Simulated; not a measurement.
# Pb3O8V2, a composed functional: a self-consistent calculation at fixed positions

Program: an electronic-structure code (development build), plane waves with its own PAW datasets. The cell is disordered. It was generated, and needn't be a real material.

## Input

Lengths are in Å, energies in eV and positions fractional. Keys for the starting density, mixing and convergence are left out.

```yaml
crystal:
  lattice:
    - [5.445947, -1.219695, 0.027415]
    - [-0.089191, 6.118259, -1.071541]
    - [1.137795, 0.037061, 6.669939]
  atoms:
    - { symbol: Pb, position: [0.691155, 0.937547, 0.067936] }
    - { symbol: O, position: [0.886051, 0.602889, 0.04938] }
    - { symbol: O, position: [0.578316, 0.923867, 0.455596] }
    - { symbol: O, position: [0.249398, 0.444572, 0.57624] }
    - { symbol: O, position: [0.2631, 0.777066, 0.938534] }
    - { symbol: O, position: [0.555977, 0.792811, 0.714153] }
    - { symbol: O, position: [0.048423, 0.676137, 0.712254] }
    - { symbol: O, position: [0.029603, 0.344989, 0.914063] }
    - { symbol: O, position: [0.824193, 0.282164, 0.39935] }
    - { symbol: Pb, position: [0.988882, 0.044098, 0.608419] }
    - { symbol: Pb, position: [0.199757, 0.67522, 0.303628] }
    - { symbol: V, position: [0.236964, 0.172393, 0.15531] }
    - { symbol: V, position: [0.603348, 0.39232, 0.769717] }
kpoints:
  mp_grid: { grid: [4, 3, 3], shift: [0.0, 0.0, 0.5] }
magnetization:
  spin_polarized: false
scf:
  occupations: { method: cold, width: 0.0375 }
  lower_state_search: "off"
hamiltonian:
  pseudopotentials: { kind: paw }
  xc:
    exchange: { pbe: { weight: 1.0, kappa: 0.801, mu: 0.1863 } }
    correlation: lda
basis:
  ecutwfc: 420
```

## Result

- Free energy: -46246.1056 eV per cell, -3557.3927 eV per atom (its zero depends on the PAW datasets)
- Energy extrapolated to zero smearing: -46246.1054 eV per cell
- Valence electrons: 116
- k-points at the start of the run: 19
- Spin: not polarised

Electrons near each atom are the smooth valence density's integral over a sphere (radii in Å: Pb 1.40, O 0.95, V 1.40). The spheres may overlap, only waves up to 11 Å⁻¹ are summed, and the values aren't ionic charges.

| Atom | Electrons |
|---|---|
| Pb 1 | 11.87 |
| O 2 | 5.34 |
| O 3 | 5.38 |
| O 4 | 5.33 |
| O 5 | 5.30 |
| O 6 | 5.31 |
| O 7 | 5.29 |
| O 8 | 5.33 |
| O 9 | 5.36 |
| Pb 10 | 11.85 |
| Pb 11 | 11.85 |
| V 12 | 11.49 |
| V 13 | 11.27 |

Long-wave Fourier components of the smooth valence density, as its integral over the cell times exp(-iG·r), in electrons:

| h k l | d, Å | Re | Im |
|---|---|---|---|
| 0 0 1 | 6.611 | 3.26 | 5.16 |
| 0 1 0 | 5.991 | 3.87 | 4.36 |
| 1 0 0 | 5.382 | 9.58 | -4.25 |
| 0 1 -1 | 4.768 | -1.52 | 11.2 |
| 1 -1 0 | 4.495 | -6.37 | 12.6 |
| 1 0 1 | 4.479 | -13.2 | -0.31 |
| 0 1 1 | 4.170 | 0.04 | -6.86 |
| 1 -1 1 | 4.151 | 4.30 | -0.12 |
| 1 0 -1 | 3.923 | 8.04 | 4.35 |
| 1 1 0 | 3.644 | 0.30 | 3.32 |
| 1 -1 -1 | 3.396 | -3.13 | -15.3 |
| 0 0 2 | 3.305 | -1.77 | -11.4 |
| 1 1 1 | 3.205 | -13.2 | 9.03 |
| 1 1 -1 | 3.178 | -17.4 | -16.4 |

This state isn't known to be the ground state.
